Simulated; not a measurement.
# BiGd, a composed functional: a self-consistent calculation at fixed positions

Program: an electronic-structure code (development build), plane waves with its own PAW datasets. The cell is a known structure type with other elements put in, at an estimated volume. It was generated, and needn't be a real material.

## Input

Lengths are in Å, energies in eV and positions fractional. Keys for the starting density, mixing and convergence are left out.

```yaml
crystal:
  lattice:
    - [3.900493, 0.0, 0.0]
    - [0.0, 3.900493, 0.0]
    - [0.0, 0.0, 3.900493]
  atoms:
    - { symbol: Bi, position: [0.0, 0.0, 0.0] }
    - { symbol: Gd, position: [0.5, 0.5, 0.5], spin: 7.0 }
kpoints:
  mp_grid: { grid: [5, 5, 5], shift: [0, 0, 0] }
magnetization:
  spin_polarized: true
scf:
  occupations: { method: methfessel_paxton, width: 0.0387 }
hamiltonian:
  pseudopotentials: { kind: paw }
  xc: { exchange: pbesol, correlation: pbesol, exx: { coeff: 0.265 } }
basis:
  ecutwfc: 420
```

## Result

- Free energy: -21549.5652 eV per cell, -10774.7826 eV per atom (its zero depends on the PAW datasets)
- Energy extrapolated to zero smearing: -21549.5652 eV per cell
- Valence electrons: 33
- k-points at the start of the run: 10
- Spin: collinear
- Total spin moment of the cell: about 7.8 μB

Electrons near each atom are the smooth valence density's integral over a sphere (radii in Å: Bi 1.40, Gd 1.40). The spheres may overlap, only waves up to 11 Å⁻¹ are summed, and the values aren't ionic charges. The spin moments are the program's own, from other spheres that don't overlap.

| Atom | Electrons | Spin moment, μB |
|---|---|---|
| Bi 1 | 12.99 | 0.04 |
| Gd 2 | 15.61 | 7.39 |

Long-wave Fourier components of the smooth valence density, as its integral over the cell times exp(-iG·r), in electrons:

| h k l | d, Å | Re | Im |
|---|---|---|---|
| 0 0 1 | 3.901 | -2.40 | 0.00 |
| 0 1 0 | 3.901 | -2.40 | 0.00 |
| 1 0 0 | 3.901 | -2.40 | 0.00 |
| 0 1 1 | 2.758 | 16.7 | 0.00 |
| 0 1 -1 | 2.758 | 16.7 | 0.00 |
| 1 0 1 | 2.758 | 16.7 | 0.00 |
| 1 0 -1 | 2.758 | 16.7 | 0.00 |
| 1 1 0 | 2.758 | 16.7 | 0.00 |
| 1 -1 0 | 2.758 | 16.7 | 0.00 |
| 1 1 1 | 2.252 | -2.42 | 0.00 |
| 1 1 -1 | 2.252 | -2.42 | 0.00 |
| 1 -1 1 | 2.252 | -2.42 | 0.00 |
| 1 -1 -1 | 2.252 | -2.42 | 0.00 |
| 0 0 2 | 1.950 | 10.4 | 0.00 |

This state isn't known to be the ground state.
